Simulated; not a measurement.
# Cu2Zr4Sb6, r2SCAN: a self-consistent calculation at fixed positions

Program: an electronic-structure code (development build), plane waves with its own PAW datasets. The cell is disordered. It was generated, and needn't be a real material.

## Input

Lengths are in Å, energies in eV and positions fractional. Keys for the starting density, mixing and convergence are left out.

```yaml
crystal:
  lattice:
    - [6.662346, 0.439696, 0.358759]
    - [0.743047, 6.673808, -0.146378]
    - [-0.745219, -0.341932, 6.254211]
  atoms:
    - { symbol: Cu, position: [0.22276, 0.117018, 0.349233] }
    - { symbol: Cu, position: [0.518761, 0.26912, 0.275969] }
    - { symbol: Zr, position: [0.291098, 0.909899, 0.933601] }
    - { symbol: Zr, position: [0.924708, 0.692044, 0.881996] }
    - { symbol: Zr, position: [0.05471, 0.544567, 0.337741] }
    - { symbol: Zr, position: [0.307081, 0.323237, 0.750231] }
    - { symbol: Sb, position: [0.998674, 0.941712, 0.565744] }
    - { symbol: Sb, position: [0.653368, 0.44724, 0.986647] }
    - { symbol: Sb, position: [0.877063, 0.076184, 0.166484] }
    - { symbol: Sb, position: [0.848331, 0.332749, 0.620399] }
    - { symbol: Sb, position: [0.459645, 0.629881, 0.493634] }
    - { symbol: Sb, position: [0.637247, 0.812545, 0.218936] }
kpoints:
  mp_grid: { grid: [3, 3, 3], shift: [0.0, 0.5, 0.5] }
magnetization:
  spin_polarized: false
scf:
  occupations: { method: cold, width: 0.0247 }
  lower_state_search: "off"
hamiltonian:
  pseudopotentials: { kind: paw }
  xc: r2scan
basis:
  ecutwfc: 500
```

## Result

- Free energy: -69032.3571 eV per cell, -5752.6964 eV per atom (its zero depends on the PAW datasets)
- Energy extrapolated to zero smearing: -69032.3570 eV per cell
- Valence electrons: 176
- k-points at the start of the run: 14
- Spin: not polarised

Electrons near each atom are the smooth valence density's integral over a sphere (radii in Å: Cu 1.40, Zr 1.40, Sb 1.40). The spheres may overlap, only waves up to 11 Å⁻¹ are summed, and the values aren't ionic charges.

| Atom | Electrons |
|---|---|
| Cu 1 | 18.66 |
| Cu 2 | 18.57 |
| Zr 3 | 9.93 |
| Zr 4 | 10.16 |
| Zr 5 | 9.95 |
| Zr 6 | 9.90 |
| Sb 7 | 13.44 |
| Sb 8 | 13.42 |
| Sb 9 | 13.37 |
| Sb 10 | 13.36 |
| Sb 11 | 13.24 |
| Sb 12 | 13.45 |

Long-wave Fourier components of the smooth valence density, as its integral over the cell times exp(-iG·r), in electrons:

| h k l | d, Å | Re | Im |
|---|---|---|---|
| 0 1 0 | 6.593 | 2.79 | -16.4 |
| 1 0 0 | 6.574 | -0.82 | 3.87 |
| 0 0 1 | 6.274 | -14.4 | -28.9 |
| 1 1 0 | 5.108 | 13.8 | -8.82 |
| 0 1 -1 | 4.733 | 10.4 | 26.7 |
| 1 0 -1 | 4.666 | -10.8 | -0.64 |
| 1 0 1 | 4.422 | -4.74 | 35.1 |
| 0 1 1 | 4.378 | -12.7 | -8.63 |
| 1 -1 0 | 4.305 | 24.3 | -22.2 |
| 1 1 -1 | 4.176 | -11.4 | -5.19 |
| 1 1 1 | 3.777 | 2.86 | 13.0 |
| 1 -1 1 | 3.576 | -6.49 | -20.2 |
| 1 -1 -1 | 3.524 | -10.6 | -2.08 |
| 0 2 0 | 3.297 | -5.74 | 1.65 |

This state isn't known to be the ground state.
